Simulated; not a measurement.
# Cr2, PBE with spin-orbit coupling: a self-consistent calculation at fixed positions

Program: an electronic-structure code (development build), plane waves with its own PAW datasets. The cell is a known structure type with other elements put in, at an estimated volume. It was generated, and needn't be a real material.

## Input

Lengths are in Å, energies in eV and positions fractional. Keys for the starting density, mixing and convergence are left out.

```yaml
crystal:
  lattice:
    - [2.56789281, 0.04143295, 0.06042679]
    - [-1.39696796, 2.18442697, -0.14597502]
    - [-0.02781248, 0.1171483, 4.03962199]
  atoms:
    - { symbol: Cr, position: [0.344487299, 0.669698045, 0.246509953], spin: 2.0, spin_axis: [0.0, 0.0, 1.0] }
    - { symbol: Cr, position: [0.639842123, 0.315938399, 0.750894215], spin: 2.0, spin_axis: [0.72462, 0.0, -0.68914] }
kpoints:
  mp_grid: { grid: [8, 8, 5], shift: [0.0, 0.0, 0.0] }
magnetization:
  noncollinear: true
  spin_orbit: true
scf:
  occupations: { method: gaussian, width: 0.0286 }
hamiltonian:
  pseudopotentials: { kind: paw_fr }
  xc: pbe
basis:
  ecutwfc: 420
```

## Result

The moments were held by a constraint that the input above leaves out: spin_locking {"lock_directions": true}.

- Free energy: -6754.7729 eV per cell, -3377.3864 eV per atom (its zero depends on the PAW datasets)
- Energy extrapolated to zero smearing: -6754.7717 eV per cell
- Valence electrons: 28
- k-points at the start of the run: 320
- Spin: spinor wavefunctions
- Total spin moment of the cell: about (0.0, 0.0, 0.0) μB

Electrons near each atom are the smooth valence density's integral over a sphere (radii in Å: Cr 1.40). The spheres may overlap, only waves up to 11 Å⁻¹ are summed, and the values aren't ionic charges. The spin moments are the program's own, under a smooth weight round each atom that overlaps its neighbours', so an atom can show some of a neighbour's spin and they needn't add up to the total.

| Atom | Electrons | Spin moment (x, y, z), μB |
|---|---|---|
| Cr 1 | 14.04 | 0.00, 0.00, 0.00 |
| Cr 2 | 14.04 | 0.01, 0.00, -0.01 |

Long-wave Fourier components of the smooth valence density, as its integral over the cell times exp(-iG·r), in electrons:

| h k l | d, Å | Re | Im |
|---|---|---|---|
| 0 0 1 | 4.040 | 0.31 | 0.00 |
| 1 -1 0 | 2.255 | -6.75 | -0.03 |
| 0 1 0 | 2.209 | -6.47 | -0.29 |
| 1 0 0 | 2.186 | -8.65 | -0.43 |
| 0 0 2 | 2.020 | -13.2 | -0.21 |
| 1 -1 1 | 1.991 | 11.5 | 0.14 |
| 0 1 -1 | 1.957 | -11.5 | -0.43 |
| 1 -1 -1 | 1.948 | -11.4 | 0.05 |
| 1 0 1 | 1.925 | -10.1 | -0.58 |
| 1 0 -1 | 1.920 | 9.87 | 0.41 |
| 0 1 1 | 1.920 | 11.1 | 0.59 |
| 1 -1 2 | 1.524 | 4.36 | 0.09 |
| 0 1 -2 | 1.508 | 3.78 | 0.11 |
| 1 -1 -2 | 1.486 | 3.77 | -0.05 |
